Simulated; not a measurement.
# GeGa4F8, PBE: a self-consistent calculation at fixed positions

Program: an electronic-structure code (development build), plane waves with its own PAW datasets. The cell is a known structure type with other elements put in, at an estimated volume. It was generated, and needn't be a real material.

## Input

Lengths are in Å, energies in eV and positions fractional. Keys for the starting density, mixing and convergence are left out.

```yaml
crystal:
  lattice:
    - [0.0, 3.161949, 0.0]
    - [6.40229, -1.580975, 0.0]
    - [-0.712128, 1.580975, -8.108311]
  atoms:
    - { symbol: Ge, position: [0.0, 0.0, 0.0] }
    - { symbol: Ga, position: [0.7576, 0.1556, 0.6404] }
    - { symbol: Ga, position: [0.2424, 0.8444, 0.3596] }
    - { symbol: Ga, position: [0.4621, 0.6433, 0.7191] }
    - { symbol: Ga, position: [0.5379, 0.3567, 0.2809] }
    - { symbol: F, position: [0.1627, 0.1071, 0.7817] }
    - { symbol: F, position: [0.8373, 0.8929, 0.2183] }
    - { symbol: F, position: [0.6446, 0.8274, 0.5382] }
    - { symbol: F, position: [0.3554, 0.1726, 0.4618] }
    - { symbol: F, position: [0.4403, 0.8068, 0.9262] }
    - { symbol: F, position: [0.5597, 0.1932, 0.0738] }
    - { symbol: F, position: [0.8912, 0.476, 0.6936] }
    - { symbol: F, position: [0.1088, 0.524, 0.3064] }
kpoints:
  mp_grid: { grid: [6, 3, 3], shift: [0.5, 0.5, 0.5] }
magnetization:
  spin_polarized: false
scf:
  occupations: { method: methfessel_paxton, width: 0.0677 }
  lower_state_search: "off"
hamiltonian:
  pseudopotentials: { kind: paw }
  xc: pbe
basis:
  ecutwfc: 420
```

## Result

- Free energy: -25886.7019 eV per cell, -1991.2848 eV per atom (its zero depends on the PAW datasets)
- Energy extrapolated to zero smearing: -25886.7015 eV per cell
- Valence electrons: 122
- k-points at the start of the run: 27
- Spin: not polarised

Electrons near each atom are the smooth valence density's integral over a sphere (radii in Å: Ge 1.40, Ga 1.40, F 0.96). The spheres may overlap, only waves up to 11 Å⁻¹ are summed, and the values aren't ionic charges.

| Atom | Electrons |
|---|---|
| Ge 1 | 13.36 |
| Ga 2 | 12.32 |
| Ga 3 | 12.32 |
| Ga 4 | 12.69 |
| Ga 5 | 12.69 |
| F 6 | 6.80 |
| F 7 | 6.80 |
| F 8 | 6.76 |
| F 9 | 6.76 |
| F 10 | 6.79 |
| F 11 | 6.79 |
| F 12 | 6.79 |
| F 13 | 6.79 |

Long-wave Fourier components of the smooth valence density, as its integral over the cell times exp(-iG·r), in electrons:

| h k l | d, Å | Re | Im |
|---|---|---|---|
| 0 0 1 | 8.108 | -10.1 | 0.00 |
| 0 1 0 | 6.378 | 19.2 | 0.00 |
| 0 1 -1 | 5.241 | 12.6 | 0.00 |
| 0 1 1 | 4.812 | 9.75 | 0.00 |
| 0 0 2 | 4.054 | -14.4 | 0.00 |
| 0 1 -2 | 3.566 | 39.7 | 0.00 |
| 0 1 2 | 3.293 | 14.3 | 0.00 |
| 0 2 0 | 3.189 | -3.04 | 0.00 |
| 0 2 -1 | 3.060 | -22.3 | 0.00 |
| 1 -1 1 | 3.027 | -9.77 | 0.00 |
| 1 0 0 | 3.027 | -9.76 | 0.00 |
| 1 0 1 | 3.004 | 0.70 | 0.00 |
| 1 -1 0 | 3.004 | 0.70 | 0.00 |
| 0 2 1 | 2.883 | 41.6 | 0.00 |

This state isn't known to be the ground state.
